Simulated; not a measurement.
# Ta5Bi4, PBE: a self-consistent calculation at fixed positions

Program: an electronic-structure code (development build), plane waves with its own PAW datasets. The cell is a known structure type with other elements put in, then strained and with its atoms displaced. It was generated, and needn't be a real material.

## Input

Lengths are in Å, energies in eV and positions fractional. Keys for the starting density, mixing and convergence are left out.

```yaml
crystal:
  lattice:
    - [-0.015435, 0.010949, 3.697774]
    - [5.349092, -5.430293, 1.81077]
    - [5.249961, 5.315727, -1.855368]
  atoms:
    - { symbol: Ta, position: [0.996927, 0.001729, 0.991422] }
    - { symbol: Ta, position: [0.304434, 0.056099, 0.688814] }
    - { symbol: Ta, position: [0.358651, 0.316622, 0.066518] }
    - { symbol: Ta, position: [0.692785, 0.938754, 0.321515] }
    - { symbol: Ta, position: [0.626895, 0.686858, 0.942408] }
    - { symbol: Bi, position: [0.058494, 0.243732, 0.355749] }
    - { symbol: Bi, position: [0.296662, 0.647617, 0.24601] }
    - { symbol: Bi, position: [0.960332, 0.746851, 0.653219] }
    - { symbol: Bi, position: [0.701286, 0.349845, 0.748299] }
kpoints:
  mp_grid: { grid: [5, 3, 3], shift: [0.5, 0.5, 0.0] }
magnetization:
  spin_polarized: false
scf:
  occupations: { method: fermi_dirac, width: 0.0145 }
  lower_state_search: "off"
hamiltonian:
  pseudopotentials: { kind: paw }
  xc: pbe
basis:
  ecutwfc: 420
```

## Result

- Free energy: -99245.4512 eV per cell, -11027.2724 eV per atom (its zero depends on the PAW datasets)
- Energy extrapolated to zero smearing: -99245.4498 eV per cell
- Valence electrons: 125
- k-points at the start of the run: 23
- Spin: not polarised

Electrons near each atom are the smooth valence density's integral over a sphere (radii in Å: Ta 1.40, Bi 1.40). The spheres may overlap, only waves up to 11 Å⁻¹ are summed, and the values aren't ionic charges.

| Atom | Electrons |
|---|---|
| Ta 1 | 11.05 |
| Ta 2 | 11.08 |
| Ta 3 | 11.04 |
| Ta 4 | 11.02 |
| Ta 5 | 11.08 |
| Bi 6 | 13.05 |
| Bi 7 | 13.05 |
| Bi 8 | 13.05 |
| Bi 9 | 13.01 |

Long-wave Fourier components of the smooth valence density, as its integral over the cell times exp(-iG·r), in electrons:

| h k l | d, Å | Re | Im |
|---|---|---|---|
| 0 1 0 | 7.631 | 8.37 | 0.21 |
| 0 0 1 | 7.469 | 7.85 | 0.78 |
| 0 1 -1 | 5.378 | -4.88 | -0.10 |
| 0 1 1 | 5.298 | -5.58 | 1.51 |
| 0 2 0 | 3.815 | -16.2 | -0.79 |
| 0 0 2 | 3.734 | -16.2 | 0.59 |
| 1 0 0 | 3.503 | 4.16 | -1.45 |
| 1 0 -1 | 3.500 | 3.05 | -1.11 |
| 1 1 -1 | 3.491 | 1.25 | -1.44 |
| 1 1 0 | 3.482 | 2.93 | -0.03 |
| 0 2 -1 | 3.418 | 8.20 | -0.65 |
| 0 2 1 | 3.377 | 0.15 | 0.27 |
| 0 1 -2 | 3.374 | 0.88 | -2.82 |
| 0 1 2 | 3.335 | 8.09 | 2.31 |

This state isn't known to be the ground state.
